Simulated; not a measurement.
# K2As2Sn2, PBE with spin-orbit coupling: a self-consistent calculation at fixed positions

Program: an electronic-structure code (development build), plane waves with its own PAW datasets. The cell is strained, with displaced atoms. It was generated, and needn't be a real material.

## Input

Lengths are in Å, energies in eV and positions fractional. Keys for the starting density, mixing and convergence are left out.

```yaml
crystal:
  lattice:
    - [4.122023, -0.080025, -0.05517]
    - [-2.130316, 3.65908, 0.054787]
    - [-0.172709, 0.09833, 13.487767]
  atoms:
    - { symbol: K, position: [0.386208, 0.593792, 0.99292] }
    - { symbol: K, position: [0.643418, 0.326215, 0.494782] }
    - { symbol: As, position: [0.319081, 0.653634, 0.689324] }
    - { symbol: As, position: [0.672882, 0.284519, 0.17093] }
    - { symbol: Sn, position: [0.997314, 0.991128, 0.294912] }
    - { symbol: Sn, position: [0.9623, 0.934013, 0.791284] }
kpoints:
  mp_grid: { grid: [5, 5, 2], shift: [0.0, 0.0, 0.5] }
magnetization:
  noncollinear: true
  spin_orbit: true
scf:
  occupations: { method: fermi_dirac }
hamiltonian:
  pseudopotentials: { kind: paw_fr }
  xc: pbe
basis:
  ecutwfc: 420
```

## Result

- Free energy: -24842.5820 eV per cell, -4140.4303 eV per atom (its zero depends on the PAW datasets)
- Energy extrapolated to zero smearing: -24842.5698 eV per cell
- Valence electrons: 76
- k-points at the start of the run: 25
- Spin: spinor wavefunctions, with every site's spin moment under 0.01 μB

Electrons near each atom are the smooth valence density's integral over a sphere (radii in Å: K 1.40, As 1.40, Sn 1.40). The spheres may overlap, only waves up to 11 Å⁻¹ are summed, and the values aren't ionic charges.

| Atom | Electrons |
|---|---|
| K 1 | 7.84 |
| K 2 | 7.83 |
| As 3 | 14.00 |
| As 4 | 13.87 |
| Sn 5 | 12.11 |
| Sn 6 | 12.21 |

Long-wave Fourier components of the smooth valence density, as the integral over the cell of the density times exp(-iG·r), in electrons:

| h k l | d, Å | Re | Im |
|---|---|---|---|
| 0 0 1 | 13.483 | 1.25 | 0.90 |
| 0 0 2 | 6.742 | -23.3 | -7.18 |
| 0 0 3 | 4.494 | -0.61 | -4.37 |
| 1 -1 0 | 3.640 | 3.57 | 0.72 |
| 0 1 0 | 3.617 | 1.67 | 0.70 |
| 1 -1 -1 | 3.541 | 16.2 | 1.13 |
| 1 0 0 | 3.522 | 0.54 | 2.74 |
| 0 1 1 | 3.506 | -22.6 | -4.03 |
| 1 -1 1 | 3.488 | -12.7 | 5.71 |
| 0 1 -1 | 3.481 | 20.0 | 5.04 |
| 1 0 -1 | 3.420 | -17.8 | 0.76 |
| 1 0 1 | 3.395 | 14.4 | 0.69 |
| 0 0 4 | 3.371 | 15.1 | 6.64 |
| 1 -1 -2 | 3.243 | -8.62 | -20.5 |

This state isn't known to be the ground state.
